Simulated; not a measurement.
# Nb2S2C, r2SCANh: a self-consistent calculation at fixed positions

Program: an electronic-structure code (development build), plane waves with its own PAW datasets. The cell is strained, with displaced atoms. It was generated, and needn't be a real material.

## Input

Lengths are in Å, energies in eV and positions fractional. Keys for the starting density, mixing and convergence are left out.

```yaml
crystal:
  lattice:
    - [1.644075, 2.813385, -0.061297]
    - [-1.567334, 2.769079, -0.043013]
    - [-0.072983, -2.01696, 8.706666]
  atoms:
    - { symbol: Nb, position: [0.367849, 0.395169, 0.129235] }
    - { symbol: Nb, position: [0.603899, 0.640412, 0.870605] }
    - { symbol: S, position: [0.241429, 0.2033, 0.689508] }
    - { symbol: S, position: [0.776769, 0.745266, 0.318944] }
    - { symbol: C, position: [0.028442, 0.981486, 0.993775] }
kpoints:
  mp_grid: { grid: [4, 4, 1], shift: [0, 0, 0] }
magnetization:
  spin_polarized: false
scf:
  occupations: { method: fermi_dirac }
hamiltonian:
  pseudopotentials: { kind: paw }
  xc: r2scanh
basis:
  ecutwfc: 500
```

## Result

The hybrid ran on the mesh above. Its free energy and density were then corrected to a 6×7×2 mesh, by adding the change that an r2SCAN run showed between the two meshes.

- Free energy: -11194.0117 eV per cell, -2238.8023 eV per atom (its zero depends on the PAW datasets)
- Valence electrons: 42
- k-points at the start of the run: 10
- Spin: not polarised

Electrons near each atom are the smooth valence density's integral over a sphere (radii in Å: Nb 1.40, S 1.32, C 1.06). The spheres may overlap, only waves up to 11 Å⁻¹ are summed, and the values aren't ionic charges.

| Atom | Electrons |
|---|---|
| Nb 1 | 11.75 |
| Nb 2 | 11.91 |
| S 3 | 5.54 |
| S 4 | 5.46 |
| C 5 | 4.22 |

Long-wave Fourier components of the smooth valence density, as the integral over the cell of the density times exp(-iG·r), in electrons:

| h k l | d, Å | Re | Im |
|---|---|---|---|
| 0 0 1 | 8.667 | 15.7 | 0.27 |
| 0 0 2 | 4.334 | -3.35 | 0.55 |
| 0 0 3 | 2.889 | -2.97 | -0.09 |
| 1 0 0 | 2.791 | -6.45 | -1.26 |
| 1 1 -1 | 2.784 | -5.52 | 0.06 |
| 1 0 -1 | 2.768 | -2.43 | -0.34 |
| 0 1 0 | 2.732 | -5.89 | 1.33 |
| 1 1 0 | 2.707 | -1.35 | -0.62 |
| 0 1 -1 | 2.696 | -1.80 | -0.63 |
| 1 1 -2 | 2.598 | -5.96 | 0.51 |
| 1 0 1 | 2.558 | -5.68 | -1.57 |
| 0 1 1 | 2.525 | -5.68 | 2.00 |
| 1 0 -2 | 2.505 | 11.8 | 0.20 |
| 0 1 -2 | 2.440 | 11.4 | -0.36 |

This state isn't known to be the ground state.
